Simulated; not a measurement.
# La2Ni4, r2SCAN: a self-consistent calculation at fixed positions

Program: an electronic-structure code (development build), plane waves with its own PAW datasets. The cell is a known structure type with other elements put in, at an estimated volume. It was generated, and needn't be a real material.

## Input

Lengths are in Å, energies in eV and positions fractional. Keys for the starting density, mixing and convergence are left out.

```yaml
crystal:
  lattice:
    - [0.0, 3.704423, 3.704423]
    - [3.704423, 0.0, 3.704423]
    - [3.704423, 3.704423, 0.0]
  atoms:
    - { symbol: La, position: [0.0, 0.0, 0.0] }
    - { symbol: La, position: [0.25, 0.25, 0.25] }
    - { symbol: Ni, position: [0.625, 0.625, 0.625] }
    - { symbol: Ni, position: [0.125, 0.625, 0.625] }
    - { symbol: Ni, position: [0.625, 0.625, 0.125] }
    - { symbol: Ni, position: [0.625, 0.125, 0.625] }
kpoints:
  mp_grid: { grid: [4, 4, 4], shift: [0.0, 0.0, 0.0] }
magnetization:
  spin_polarized: false
scf:
  occupations: { method: fermi_dirac, width: 0.1293 }
  lower_state_search: "off"
hamiltonian:
  pseudopotentials: { kind: paw }
  xc: r2scan
basis:
  ecutwfc: 500
```

## Result

- Free energy: -35912.0819 eV per cell, -5985.3470 eV per atom (its zero depends on the PAW datasets)
- Energy extrapolated to zero smearing: -35911.9783 eV per cell
- Valence electrons: 94
- k-points at the start of the run: 8
- Spin: not polarised

Electrons near each atom are the smooth valence density's integral over a sphere (radii in Å: La 1.40, Ni 1.38). The spheres may overlap, only waves up to 11 Å⁻¹ are summed, and the values aren't ionic charges.

| Atom | Electrons |
|---|---|
| La 1 | 8.43 |
| La 2 | 8.43 |
| Ni 3 | 17.61 |
| Ni 4 | 17.61 |
| Ni 5 | 17.61 |
| Ni 6 | 17.61 |

Long-wave Fourier components of the smooth valence density, as its integral over the cell times exp(-iG·r), in electrons:

| h k l | d, Å | Re | Im |
|---|---|---|---|
| 0 0 1 | 4.277 | -15.6 | 15.6 |
| 0 1 0 | 4.277 | -15.6 | 15.6 |
| 1 0 0 | 4.277 | -15.6 | 15.6 |
| 1 1 1 | 4.277 | -15.6 | -15.6 |
| 0 1 -1 | 2.619 | 6.04 | 0.00 |
| 1 0 -1 | 2.619 | 6.04 | 0.00 |
| 1 1 2 | 2.619 | 6.04 | 0.00 |
| 1 2 1 | 2.619 | 6.04 | 0.00 |
| 1 -1 0 | 2.619 | 6.04 | 0.00 |
| 2 1 1 | 2.619 | 6.04 | 0.00 |
| 1 1 -1 | 2.234 | 18.2 | -18.2 |
| 1 2 0 | 2.234 | 18.2 | 18.2 |
| 2 1 0 | 2.234 | 18.2 | 18.2 |
| 2 2 1 | 2.234 | 18.2 | -18.2 |

This state isn't known to be the ground state.
